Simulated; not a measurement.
# Na3Co3O9, PBE: a self-consistent calculation at fixed positions

Program: an electronic-structure code (development build), plane waves with its own PAW datasets. The cell is a known structure type with other elements put in, at an estimated volume. It was generated, and needn't be a real material.

## Input

Lengths are in Å, energies in eV and positions fractional. Keys for the starting density, mixing and convergence are left out.

```yaml
crystal:
  lattice:
    - [2.623328, 4.543735, 0.0]
    - [-2.623328, 4.543735, 0.0]
    - [0.0, -3.029157, 6.569943]
  atoms:
    - { symbol: Na, position: [0.0, 0.0, 0.0] }
    - { symbol: Co, position: [0.5, 0.5, 0.5] }
    - { symbol: Na, position: [0.218, 0.218, 0.654] }
    - { symbol: Na, position: [0.782, 0.782, 0.346] }
    - { symbol: O, position: [0.5, 0.5, 0.0] }
    - { symbol: O, position: [0.0, 0.5, 0.0] }
    - { symbol: O, position: [0.5, 0.0, 0.0] }
    - { symbol: Co, position: [0.367, 0.367, 0.101] }
    - { symbol: Co, position: [0.633, 0.633, 0.899] }
    - { symbol: O, position: [0.7335, 0.1995, 0.6665] }
    - { symbol: O, position: [0.7335, 0.7335, 0.6665] }
    - { symbol: O, position: [0.1995, 0.7335, 0.6665] }
    - { symbol: O, position: [0.2665, 0.8005, 0.3335] }
    - { symbol: O, position: [0.8005, 0.2665, 0.3335] }
    - { symbol: O, position: [0.2665, 0.2665, 0.3335] }
kpoints:
  mp_grid: { grid: [4, 4, 3], shift: [0.5, 0.5, 0.0] }
magnetization:
  spin_polarized: false
scf:
  occupations: { method: fermi_dirac }
  lower_state_search: "off"
hamiltonian:
  pseudopotentials: { kind: paw }
  xc: pbe
basis:
  ecutwfc: 420
```

## Result

- Free energy: -24931.6942 eV per cell, -1662.1129 eV per atom (its zero depends on the PAW datasets)
- Energy extrapolated to zero smearing: -24931.4103 eV per cell
- Valence electrons: 132
- k-points at the start of the run: 16
- Spin: not polarised

Electrons near each atom are the smooth valence density's integral over a sphere (radii in Å: Na 1.40, Co 1.39, O 0.95). The spheres may overlap, only waves up to 11 Å⁻¹ are summed, and the values aren't ionic charges.

| Atom | Electrons |
|---|---|
| Na 1 | 8.34 |
| Co 2 | 17.55 |
| Na 3 | 8.30 |
| Na 4 | 8.30 |
| O 5 | 5.86 |
| O 6 | 5.86 |
| O 7 | 5.86 |
| Co 8 | 18.99 |
| Co 9 | 18.99 |
| O 10 | 5.43 |
| O 11 | 5.43 |
| O 12 | 5.43 |
| O 13 | 5.43 |
| O 14 | 5.43 |
| O 15 | 5.43 |

Long-wave Fourier components of the smooth valence density, as its integral over the cell times exp(-iG·r), in electrons:

| h k l | d, Å | Re | Im |
|---|---|---|---|
| 0 0 1 | 6.570 | 8.23 | 0.00 |
| 0 1 0 | 4.428 | -27.1 | 0.00 |
| 1 0 0 | 4.428 | -27.1 | 0.00 |
| 1 1 -1 | 4.428 | -27.1 | 0.00 |
| 0 1 -1 | 4.126 | 8.57 | 0.00 |
| 1 0 -1 | 4.126 | 8.57 | 0.00 |
| 1 1 0 | 4.126 | 8.57 | 0.00 |
| 0 1 1 | 3.340 | -9.51 | 0.00 |
| 1 0 1 | 3.340 | -9.51 | 0.00 |
| 1 1 -2 | 3.340 | -9.51 | 0.00 |
| 0 0 2 | 3.285 | 22.6 | 0.00 |
| 0 1 -2 | 2.978 | 5.29 | 0.00 |
| 1 0 -2 | 2.978 | 5.29 | 0.00 |
| 1 1 1 | 2.978 | 5.29 | 0.00 |

This state isn't known to be the ground state.
